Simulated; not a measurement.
# Pd4As4S4, r2SCAN: a self-consistent calculation at fixed positions

Program: an electronic-structure code (development build), plane waves with its own PAW datasets. The cell is strained, with displaced atoms. It was generated, and needn't be a real material.

## Input

Lengths are in Å, energies in eV and positions fractional. Keys for the starting density, mixing and convergence are left out.

```yaml
crystal:
  lattice:
    - [5.794348, 0.116984, 0.033458]
    - [0.116984, 5.782239, 0.02935]
    - [0.033458, 0.02935, 5.785595]
  atoms:
    - { symbol: Pd, position: [0.012125, 0.981142, 0.018103] }
    - { symbol: Pd, position: [0.533109, 0.017874, 0.497077] }
    - { symbol: Pd, position: [0.50568, 0.537368, 0.024012] }
    - { symbol: Pd, position: [0.006278, 0.479094, 0.468005] }
    - { symbol: As, position: [0.599614, 0.585852, 0.635811] }
    - { symbol: As, position: [0.864361, 0.383707, 0.115389] }
    - { symbol: As, position: [0.114149, 0.864485, 0.361094] }
    - { symbol: As, position: [0.419795, 0.139167, 0.877702] }
    - { symbol: S, position: [0.397742, 0.398198, 0.393024] }
    - { symbol: S, position: [0.130214, 0.54561, 0.912973] }
    - { symbol: S, position: [0.898103, 0.105123, 0.572162] }
    - { symbol: S, position: [0.597267, 0.905447, 0.095857] }
kpoints:
  mp_grid: { grid: [3, 3, 3], shift: [0.5, 0.0, 0.0] }
magnetization:
  spin_polarized: false
scf:
  occupations: { method: fermi_dirac }
  lower_state_search: "off"
hamiltonian:
  pseudopotentials: { kind: paw }
  xc: r2scan
basis:
  ecutwfc: 500
```

## Result

- Free energy: -51025.6034 eV per cell, -4252.1336 eV per atom (its zero depends on the PAW datasets)
- Energy extrapolated to zero smearing: -51025.5355 eV per cell
- Valence electrons: 156
- k-points at the start of the run: 14
- Spin: not polarised

Electrons near each atom are the smooth valence density's integral over a sphere (radii in Å: Pd 1.40, As 1.40, S 1.32). The spheres may overlap, only waves up to 11 Å⁻¹ are summed, and the values aren't ionic charges.

| Atom | Electrons |
|---|---|
| Pd 1 | 17.57 |
| Pd 2 | 17.66 |
| Pd 3 | 18.02 |
| Pd 4 | 17.72 |
| As 5 | 14.35 |
| As 6 | 14.60 |
| As 7 | 14.55 |
| As 8 | 14.43 |
| S 9 | 5.72 |
| S 10 | 5.61 |
| S 11 | 5.66 |
| S 12 | 5.76 |

Long-wave Fourier components of the smooth valence density, as its integral over the cell times exp(-iG·r), in electrons:

| h k l | d, Å | Re | Im |
|---|---|---|---|
| 1 0 0 | 5.790 | -3.86 | 3.85 |
| 0 0 1 | 5.785 | 2.23 | -8.47 |
| 0 1 0 | 5.779 | -4.21 | -2.24 |
| 1 1 0 | 4.175 | 5.09 | -9.86 |
| 1 0 1 | 4.116 | -2.78 | -22.9 |
| 0 1 1 | 4.109 | 3.57 | -7.29 |
| 1 0 -1 | 4.070 | -0.55 | 21.2 |
| 0 1 -1 | 4.069 | -4.08 | -7.34 |
| 1 -1 0 | 4.010 | -2.28 | -12.9 |
| 1 1 1 | 3.410 | 23.7 | -16.0 |
| 1 1 -1 | 3.361 | 26.4 | 5.61 |
| 1 -1 1 | 3.297 | 25.3 | 7.47 |
| 1 -1 -1 | 3.294 | 27.2 | -14.0 |
| 2 0 0 | 2.895 | 54.4 | -9.12 |

This state isn't known to be the ground state.
